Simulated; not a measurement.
# Yb2C2N6H6, PBE: a self-consistent calculation at fixed positions

Program: an electronic-structure code (development build), plane waves with its own PAW datasets. The cell matches entry 4347866 of the Crystallography Open Database, at 0.992 times its volume per atom.

## Input

Lengths are in Å, energies in eV and positions fractional. Keys for the starting density, mixing and convergence are left out.

```yaml
crystal:
  lattice:
    - [2.622348, 4.542045, 0.0]
    - [-2.622358, 4.542045, 0.0]
    - [0.0, 0.0, 6.651492]
  atoms:
    - { symbol: Yb, position: [0.0, 0.0, 0.0] }
    - { symbol: Yb, position: [0.0, 0.0, 0.5] }
    - { symbol: C, position: [0.33333, 0.33334, 0.25] }
    - { symbol: C, position: [0.66667, 0.66666, 0.75] }
    - { symbol: "N", position: [0.3174, 0.0806, 0.25] }
    - { symbol: "N", position: [0.9194, 0.398, 0.75] }
    - { symbol: "N", position: [0.602, 0.3174, 0.25] }
    - { symbol: "N", position: [0.6826, 0.9194, 0.75] }
    - { symbol: "N", position: [0.0806, 0.602, 0.25] }
    - { symbol: "N", position: [0.398, 0.6826, 0.75] }
    - { symbol: H, position: [0.5294, 0.9097, 0.25] }
    - { symbol: H, position: [0.0903, 0.4391, 0.75] }
    - { symbol: H, position: [0.5609, 0.5294, 0.25] }
    - { symbol: H, position: [0.4706, 0.0903, 0.75] }
    - { symbol: H, position: [0.9097, 0.5609, 0.25] }
    - { symbol: H, position: [0.4391, 0.4706, 0.75] }
kpoints:
  mp_grid: { grid: [4, 4, 3], shift: [0.0, 0.0, 0.0] }
magnetization:
  spin_polarized: false
scf:
  occupations: { method: fermi_dirac }
  lower_state_search: "off"
hamiltonian:
  pseudopotentials: { kind: paw }
  xc: pbe
basis:
  ecutwfc: 420
```

## Result

- Free energy: -30498.9421 eV per cell, -1906.1839 eV per atom (its zero depends on the PAW datasets)
- Energy extrapolated to zero smearing: -30498.8987 eV per cell
- Valence electrons: 92
- k-points at the start of the run: 8
- Spin: not polarised

Electrons near each atom are the smooth valence density's integral over a sphere (radii in Å: Yb 1.40, C 1.06, N 1.02, H 0.66). The spheres may overlap, only waves up to 11 Å⁻¹ are summed, and the values aren't ionic charges.

| Atom | Electrons |
|---|---|
| Yb 1 | 22.11 |
| Yb 2 | 22.11 |
| C 3 | 5.12 |
| C 4 | 5.12 |
| N 5 | 5.39 |
| N 6 | 5.39 |
| N 7 | 5.39 |
| N 8 | 5.39 |
| N 9 | 5.39 |
| N 10 | 5.39 |
| H 11 | 0.97 |
| H 12 | 0.97 |
| H 13 | 0.97 |
| H 14 | 0.97 |
| H 15 | 0.97 |
| H 16 | 0.97 |

Long-wave Fourier components of the smooth valence density, as its integral over the cell times exp(-iG·r), in electrons:

| h k l | d, Å | Re | Im |
|---|---|---|---|
| 0 1 0 | 4.542 | 32.4 | 0.00 |
| 1 0 0 | 4.542 | 32.4 | 0.00 |
| 1 1 0 | 4.542 | 32.4 | 0.00 |
| 0 1 1 | 3.751 | -9.49 | 0.00 |
| 0 1 -1 | 3.751 | 9.49 | 0.00 |
| 1 0 1 | 3.751 | -9.49 | 0.00 |
| 1 0 -1 | 3.751 | 9.49 | 0.00 |
| 1 1 1 | 3.751 | 9.49 | 0.00 |
| 1 1 -1 | 3.751 | -9.49 | 0.00 |
| 0 0 2 | 3.326 | 4.23 | 0.00 |
| 0 1 2 | 2.683 | 35.8 | 0.00 |
| 0 1 -2 | 2.683 | 35.8 | 0.00 |
| 1 0 2 | 2.683 | 35.8 | 0.00 |
| 1 0 -2 | 2.683 | 35.8 | 0.00 |

This state isn't known to be the ground state.
